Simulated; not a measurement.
# O9Ru3Mo3, r2SCAN: a self-consistent calculation at fixed positions

Program: an electronic-structure code (development build), plane waves with its own PAW datasets. The cell is a known structure type with other elements put in, then strained and with its atoms displaced. It was generated, and needn't be a real material.

## Input

Lengths are in Å, energies in eV and positions fractional. Keys for the starting density, mixing and convergence are left out.

```yaml
crystal:
  lattice:
    - [5.097006, 0.000191, -0.001533]
    - [0.000191, 5.086928, -0.000329]
    - [-0.001533, -0.000329, 5.091901]
  atoms:
    - { symbol: O, position: [0.487133, 0.496981, 0.508591] }
    - { symbol: O, position: [0.197049, 0.219061, 0.199889] }
    - { symbol: O, position: [0.788173, 0.219316, 0.192273] }
    - { symbol: O, position: [0.78569, 0.785446, 0.207883] }
    - { symbol: O, position: [0.208111, 0.776218, 0.233223] }
    - { symbol: O, position: [0.184967, 0.786128, 0.781002] }
    - { symbol: O, position: [0.781608, 0.771785, 0.798993] }
    - { symbol: O, position: [0.802691, 0.211631, 0.784882] }
    - { symbol: O, position: [0.210751, 0.218037, 0.801812] }
    - { symbol: Ru, position: [0.503349, 0.019685, 0.001655] }
    - { symbol: Ru, position: [0.991101, 0.492711, 0.990475] }
    - { symbol: Ru, position: [0.013597, 0.012671, 0.516772] }
    - { symbol: Mo, position: [0.002909, 0.493862, 0.48984] }
    - { symbol: Mo, position: [0.500681, 0.015037, 0.504546] }
    - { symbol: Mo, position: [0.51058, 0.495388, 0.016282] }
kpoints:
  mp_grid: { grid: [4, 4, 4], shift: [0.0, 0.5, 0.5] }
magnetization:
  spin_polarized: false
scf:
  occupations: { method: cold, width: 0.2795 }
  lower_state_search: "off"
hamiltonian:
  pseudopotentials: { kind: paw }
  xc: r2scan
basis:
  ecutwfc: 500
```

## Result

- Free energy: -37666.7823 eV per cell, -2511.1188 eV per atom (its zero depends on the PAW datasets)
- Energy extrapolated to zero smearing: -37666.7861 eV per cell
- Valence electrons: 144
- k-points at the start of the run: 32
- Spin: not polarised

Electrons near each atom are the smooth valence density's integral over a sphere (radii in Å: O 0.95, Ru 1.40, Mo 1.40). The spheres may overlap, only waves up to 11 Å⁻¹ are summed, and the values aren't ionic charges.

| Atom | Electrons |
|---|---|
| O 1 | 5.56 |
| O 2 | 5.78 |
| O 3 | 5.81 |
| O 4 | 5.72 |
| O 5 | 5.72 |
| O 6 | 5.75 |
| O 7 | 5.75 |
| O 8 | 5.82 |
| O 9 | 5.81 |
| Ru 10 | 15.93 |
| Ru 11 | 16.27 |
| Ru 12 | 16.04 |
| Mo 13 | 12.81 |
| Mo 14 | 12.69 |
| Mo 15 | 12.82 |

Long-wave Fourier components of the smooth valence density, as its integral over the cell times exp(-iG·r), in electrons:

| h k l | d, Å | Re | Im |
|---|---|---|---|
| 1 0 0 | 5.097 | 8.50 | 0.41 |
| 0 0 1 | 5.092 | 7.80 | 0.87 |
| 0 1 0 | 5.087 | 5.01 | -5.05 |
| 1 0 -1 | 3.603 | -12.2 | 1.69 |
| 1 0 1 | 3.601 | -12.4 | 6.33 |
| 1 1 0 | 3.601 | -13.3 | -0.64 |
| 1 -1 0 | 3.600 | -12.5 | -1.86 |
| 0 1 -1 | 3.599 | -13.3 | -3.57 |
| 0 1 1 | 3.599 | -12.6 | 0.48 |
| 1 1 -1 | 2.941 | -11.0 | 0.33 |
| 1 -1 -1 | 2.940 | -9.11 | -2.04 |
| 1 -1 1 | 2.939 | -7.66 | -0.36 |
| 1 1 1 | 2.939 | -10.7 | 0.41 |
| 2 0 0 | 2.549 | 21.0 | -3.02 |

This state isn't known to be the ground state.
